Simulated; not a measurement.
# Y2O4Cu2, r2SCAN: a self-consistent calculation at fixed positions

Program: an electronic-structure code (development build), plane waves with its own PAW datasets. The cell matches entry 1531596 of the Crystallography Open Database, at 1.035 times its volume per atom.

## Input

Lengths are in Å, energies in eV and positions fractional. Keys for the starting density, mixing and convergence are left out.

```yaml
crystal:
  lattice:
    - [3.57933658, 0.0, 0.0]
    - [-1.78966829, 3.09979226, 0.0]
    - [0.0, 0.0, 11.53394609]
  atoms:
    - { symbol: "Y", position: [0.0, 0.0, 0.0] }
    - { symbol: "Y", position: [0.0, 0.0, 0.5] }
    - { symbol: O, position: [0.3333, 0.6667, 0.0905] }
    - { symbol: O, position: [0.6666, 0.3333, 0.5905] }
    - { symbol: O, position: [0.3333, 0.6667, 0.4095] }
    - { symbol: O, position: [0.6667, 0.3334, 0.9095] }
    - { symbol: Cu, position: [0.3333, 0.6667, 0.25], spin: 1.0 }
    - { symbol: Cu, position: [0.6666, 0.3333, 0.75], spin: 1.0 }
kpoints:
  mp_grid: { grid: [6, 6, 2], shift: [0.0, 0.0, 0.5] }
magnetization:
  spin_polarized: true
scf:
  occupations: { method: fermi_dirac, width: 0.0133 }
hamiltonian:
  pseudopotentials: { kind: paw }
  xc: r2scan
total_charge: 1
basis:
  ecutwfc: 500
```

## Result

- Free energy: -23274.0589 eV per cell, -2909.2574 eV per atom (its zero depends on the PAW datasets)
- Energy extrapolated to zero smearing: -23274.0584 eV per cell
- Valence electrons: 83
- k-points at the start of the run: 36
- Spin: collinear
- Total spin moment of the cell: about 1.0 μB

Electrons near each atom are the smooth valence density's integral over a sphere (radii in Å: Y 1.40, O 0.95, Cu 1.40). The spheres may overlap, only waves up to 11 Å⁻¹ are summed, and the values aren't ionic charges. The spin moments are the program's own, from other spheres that don't overlap.

| Atom | Electrons | Spin moment, μB |
|---|---|---|
| Y 1 | 8.82 | 0.00 |
| Y 2 | 8.82 | 0.00 |
| O 3 | 5.71 | 0.03 |
| O 4 | 5.71 | 0.03 |
| O 5 | 5.71 | 0.03 |
| O 6 | 5.71 | 0.03 |
| Cu 7 | 18.74 | 0.37 |
| Cu 8 | 18.74 | 0.37 |

Long-wave Fourier components of the smooth valence density, as its integral over the cell times exp(-iG·r), in electrons:

| h k l | d, Å | Re | Im |
|---|---|---|---|
| 0 0 2 | 5.767 | -8.12 | 0.00 |
| 1 0 0 | 3.100 | -13.2 | -0.01 |
| 1 -1 0 | 3.100 | -13.2 | -0.01 |
| 0 1 0 | 3.100 | -13.2 | 0.00 |
| 1 0 1 | 2.994 | -33.5 | -0.01 |
| 1 0 -1 | 2.994 | 33.5 | 0.01 |
| 1 -1 1 | 2.994 | 33.5 | 0.01 |
| 1 -1 -1 | 2.994 | -33.5 | -0.01 |
| 0 1 1 | 2.994 | 33.5 | 0.00 |
| 0 1 -1 | 2.994 | -33.5 | 0.00 |
| 0 0 4 | 2.884 | 27.0 | 0.00 |
| 1 0 2 | 2.730 | 19.7 | 0.01 |
| 1 0 -2 | 2.730 | 19.7 | 0.00 |
| 1 -1 2 | 2.730 | 19.7 | 0.00 |

This state isn't known to be the ground state.
